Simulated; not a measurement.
# Rh4S8K4, PBE with on-site exact exchange: a self-consistent calculation at fixed positions

Program: an electronic-structure code (development build), plane waves with its own PAW datasets. The cell is a known structure type with other elements put in, at an estimated volume. It was generated, and needn't be a real material.

## Input

Lengths are in Å, energies in eV and positions fractional. Keys for the starting density, mixing and convergence are left out.

```yaml
crystal:
  lattice:
    - [7.27207232, 7.27207232, 0.0]
    - [7.27207232, -7.27207232, 0.0]
    - [0.0, 0.0, 3.46176662]
  atoms:
    - { symbol: Rh, position: [0.25, 0.25, 0.0] }
    - { symbol: Rh, position: [0.75, 0.75, 0.0] }
    - { symbol: Rh, position: [0.25, 0.75, 0.0] }
    - { symbol: Rh, position: [0.75, 0.25, 0.0] }
    - { symbol: S, position: [0.2499, 0.0971, 0.5] }
    - { symbol: S, position: [0.7499, 0.5971, 0.5] }
    - { symbol: S, position: [0.0971, 0.7501, 0.5] }
    - { symbol: S, position: [0.5971, 0.2501, 0.5] }
    - { symbol: S, position: [0.2501, 0.4029, 0.5] }
    - { symbol: S, position: [0.7501, 0.9029, 0.5] }
    - { symbol: S, position: [0.4029, 0.7499, 0.5] }
    - { symbol: S, position: [0.9029, 0.2499, 0.5] }
    - { symbol: K, position: [0.0, 0.0, 0.0] }
    - { symbol: K, position: [0.5, 0.5, 0.0] }
    - { symbol: K, position: [0.0, 0.5, 0.0] }
    - { symbol: K, position: [0.5, 0.0, 0.0] }
kpoints:
  mp_grid: { grid: [2, 2, 5], shift: [0.5, 0.5, 0.0] }
magnetization:
  spin_polarized: true
scf:
  occupations: { method: fermi_dirac }
hamiltonian:
  pseudopotentials: { kind: paw }
  xc: pbe
  hubbard:
    projectors: all-electron-ortho-atomic
    sites: [{ species: Rh, l: d, exx: { coeff: 0.31 } }]
basis:
  ecutwfc: 420
```

## Result

- Free energy: -38946.3558 eV per cell, -2434.1472 eV per atom (its zero depends on the PAW datasets)
- Energy extrapolated to zero smearing: -38946.3440 eV per cell
- Valence electrons: 152
- k-points at the start of the run: 10 (the crystal's symmetry wasn't imposed)
- Spin: collinear
- Total spin moment of the cell: about 8.0 μB

Electrons near each atom are the smooth valence density's integral over a sphere (radii in Å: Rh 1.40, S 1.32, K 1.40). The spheres may overlap, only waves up to 11 Å⁻¹ are summed, and the values aren't ionic charges. The spin moments are the program's own, from other spheres that don't overlap.

| Atom | Electrons | Spin moment, μB |
|---|---|---|
| Rh 1 | 16.12 | 1.45 |
| Rh 2 | 16.12 | 1.45 |
| Rh 3 | 16.12 | 1.45 |
| Rh 4 | 16.12 | 1.45 |
| S 5 | 5.43 | 0.07 |
| S 6 | 5.43 | 0.07 |
| S 7 | 5.43 | 0.07 |
| S 8 | 5.43 | 0.07 |
| S 9 | 5.43 | 0.07 |
| S 10 | 5.43 | 0.07 |
| S 11 | 5.43 | 0.07 |
| S 12 | 5.43 | 0.07 |
| K 13 | 7.86 | 0.01 |
| K 14 | 7.86 | 0.01 |
| K 15 | 7.86 | 0.01 |
| K 16 | 7.86 | 0.01 |

Long-wave Fourier components of the smooth valence density, as its integral over the cell times exp(-iG·r), in electrons:

| h k l | d, Å | Re | Im |
|---|---|---|---|
| 1 1 0 | 7.272 | 0.02 | 0.00 |
| 1 -1 0 | 7.272 | 0.02 | 0.00 |
| 0 2 0 | 5.142 | -40.5 | 0.00 |
| 2 0 0 | 5.142 | -40.5 | 0.00 |
| 2 2 0 | 3.636 | 62.0 | 0.00 |
| 2 -2 0 | 3.636 | 62.1 | 0.00 |
| 0 0 1 | 3.462 | 42.9 | 0.00 |
| 1 3 0 | 3.252 | -18.6 | 0.00 |
| 1 -3 0 | 3.252 | 18.4 | 0.00 |
| 3 -1 0 | 3.252 | -18.4 | 0.00 |
| 3 1 0 | 3.252 | 18.5 | 0.00 |
| 0 2 1 | 2.872 | -14.9 | 0.00 |
| 0 2 -1 | 2.872 | -14.9 | 0.00 |
| 2 0 1 | 2.872 | -14.9 | 0.00 |

This state isn't known to be the ground state.
